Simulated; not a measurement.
# O4Nd2, PBE with spin-orbit coupling: a self-consistent calculation at fixed positions

Program: an electronic-structure code (development build), plane waves with its own PAW datasets. The cell is a known structure type with other elements put in, then strained and with its atoms displaced. It was generated, and needn't be a real material.

## Input

Lengths are in Å, energies in eV and positions fractional. Keys for the starting density, mixing and convergence are left out.

```yaml
crystal:
  lattice:
    - [1.943021, 3.362103, 0.001412]
    - [-1.940052, 3.360389, 0.00365]
    - [-0.004696, -2.235989, 6.451032]
  atoms:
    - { symbol: O, position: [0.109188, 0.138681, 0.373838] }
    - { symbol: O, position: [0.888143, 0.874516, 0.636975] }
    - { symbol: Nd, position: [0.263055, 0.220966, 0.723568], spin: 3, spin_axis: [-0.00069, -0.32749, 0.94485] }
    - { symbol: Nd, position: [0.758614, 0.756291, 0.275086], spin: -3, spin_axis: [-0.00069, -0.32749, 0.94485] }
    - { symbol: O, position: [0.375247, 0.360642, 0.098972] }
    - { symbol: O, position: [0.651731, 0.619188, 0.889586] }
kpoints:
  mp_grid: { grid: [5, 5, 3], shift: [0.5, 0.0, 0.5] }
magnetization:
  noncollinear: true
  spin_orbit: true
scf:
  occupations: { method: fermi_dirac }
hamiltonian:
  pseudopotentials: { kind: paw_fr }
  xc: pbe
basis:
  ecutwfc: 420
```

## Result

- Free energy: -16953.1766 eV per cell, -2825.5294 eV per atom (its zero depends on the PAW datasets)
- Energy extrapolated to zero smearing: -16953.0336 eV per cell
- Valence electrons: 52
- k-points at the start of the run: 75
- Spin: spinor wavefunctions
- Total spin moment of the cell: about (-2.5, 1.9, 2.2) μB

Electrons near each atom are the smooth valence density's integral over a sphere (radii in Å: O 0.95, Nd 1.40). The spheres may overlap, only waves up to 11 Å⁻¹ are summed, and the values aren't ionic charges. The spin moments are the program's own, under a smooth weight round each atom that overlaps its neighbours', so an atom can show some of a neighbour's spin and they needn't add up to the total.

| Atom | Electrons | Spin moment (x, y, z), μB |
|---|---|---|
| O 1 | 5.70 | 0.02, -0.02, -0.02 |
| O 2 | 5.69 | 0.04, -0.03, -0.03 |
| Nd 3 | 11.60 | -1.43, 1.12, 1.29 |
| Nd 4 | 11.54 | -1.55, 1.13, 1.32 |
| O 5 | 5.53 | 0.22, -0.17, -0.19 |
| O 6 | 5.52 | 0.24, -0.18, -0.21 |

Long-wave Fourier components of the smooth valence density, as its integral over the cell times exp(-iG·r), in electrons:

| h k l | d, Å | Re | Im |
|---|---|---|---|
| 0 0 1 | 6.453 | -2.32 | 0.58 |
| 1 0 0 | 3.314 | 1.07 | 0.60 |
| 0 1 0 | 3.313 | 1.59 | -0.58 |
| 1 1 -1 | 3.311 | 1.13 | 0.39 |
| 0 0 2 | 3.226 | -11.9 | 0.10 |
| 1 0 -1 | 3.178 | -14.6 | 1.01 |
| 1 1 0 | 3.177 | -14.5 | -0.04 |
| 0 1 -1 | 3.173 | -14.1 | -0.97 |
| 0 1 1 | 2.763 | -5.70 | 0.67 |
| 1 0 1 | 2.762 | -5.29 | -0.12 |
| 1 1 -2 | 2.759 | -5.57 | 0.43 |
| 1 1 1 | 2.540 | 0.74 | 0.51 |
| 1 0 -2 | 2.539 | 2.40 | -1.41 |
| 0 1 -2 | 2.536 | 0.12 | -0.08 |

This state isn't known to be the ground state. An open f shell has many self-consistent states, and a run often ends in a higher one.
